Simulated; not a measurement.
# Cs2Cl6Re, PBE: a self-consistent calculation at fixed positions

Program: an electronic-structure code (development build), plane waves with its own PAW datasets. The cell is strained, with displaced atoms. It was generated, and needn't be a real material.

## Input

Lengths are in Å, energies in eV and positions fractional. Keys for the starting density, mixing and convergence are left out.

```yaml
crystal:
  lattice:
    - [0.018574, 5.099249, 5.320989]
    - [5.156388, -0.07981, 5.419372]
    - [4.960361, 5.001605, 0.116218]
  atoms:
    - { symbol: Cs, position: [0.240934, 0.241281, 0.247603] }
    - { symbol: Cs, position: [0.733133, 0.74087, 0.74545] }
    - { symbol: Cl, position: [0.787771, 0.232852, 0.200305] }
    - { symbol: Cl, position: [0.223504, 0.795493, 0.239577] }
    - { symbol: Cl, position: [0.205456, 0.784057, 0.782835] }
    - { symbol: Cl, position: [0.747505, 0.253973, 0.784317] }
    - { symbol: Cl, position: [0.214374, 0.219159, 0.797442] }
    - { symbol: Cl, position: [0.752465, 0.803593, 0.227238] }
    - { symbol: Re, position: [0.978159, 0.987061, 0.016151] }
kpoints:
  mp_grid: { grid: [3, 3, 3], shift: [0.5, 0.0, 0.0] }
magnetization:
  spin_polarized: false
scf:
  occupations: { method: fermi_dirac }
  lower_state_search: "off"
hamiltonian:
  pseudopotentials: { kind: paw }
  xc: pbe
basis:
  ecutwfc: 420
```

## Result

- Free energy: -28696.9920 eV per cell, -3188.5547 eV per atom (its zero depends on the PAW datasets)
- Energy extrapolated to zero smearing: -28696.8100 eV per cell
- Valence electrons: 75
- k-points at the start of the run: 14
- Spin: not polarised

Electrons near each atom are the smooth valence density's integral over a sphere (radii in Å: Cs 1.40, Cl 1.28, Re 1.40). The spheres may overlap, only waves up to 11 Å⁻¹ are summed, and the values aren't ionic charges.

| Atom | Electrons |
|---|---|
| Cs 1 | 6.69 |
| Cs 2 | 6.69 |
| Cl 3 | 6.37 |
| Cl 4 | 6.24 |
| Cl 5 | 6.35 |
| Cl 6 | 6.26 |
| Cl 7 | 6.24 |
| Cl 8 | 6.39 |
| Re 9 | 13.99 |

Long-wave Fourier components of the smooth valence density, as the integral over the cell of the density times exp(-iG·r), in electrons:

| h k l | d, Å | Re | Im |
|---|---|---|---|
| 0 1 0 | 6.088 | 19.1 | 0.32 |
| 1 1 1 | 5.957 | 17.7 | 1.19 |
| 1 0 0 | 5.938 | 17.4 | 1.88 |
| 0 0 1 | 5.783 | 19.4 | -1.34 |
| 1 1 0 | 5.309 | 11.7 | -0.48 |
| 1 0 1 | 5.088 | 11.2 | 0.14 |
| 0 1 1 | 5.044 | 11.8 | -5.30 |
| 1 2 1 | 3.735 | 9.94 | 2.42 |
| 2 1 1 | 3.682 | 9.01 | 4.78 |
| 0 1 -1 | 3.665 | 10.2 | 1.79 |
| 1 -1 0 | 3.647 | 10.1 | -0.45 |
| 1 0 -1 | 3.583 | 10.3 | 2.94 |
| 1 1 2 | 3.521 | 9.73 | 1.75 |
| 1 2 0 | 3.218 | 5.68 | 2.49 |

This state isn't known to be the ground state.
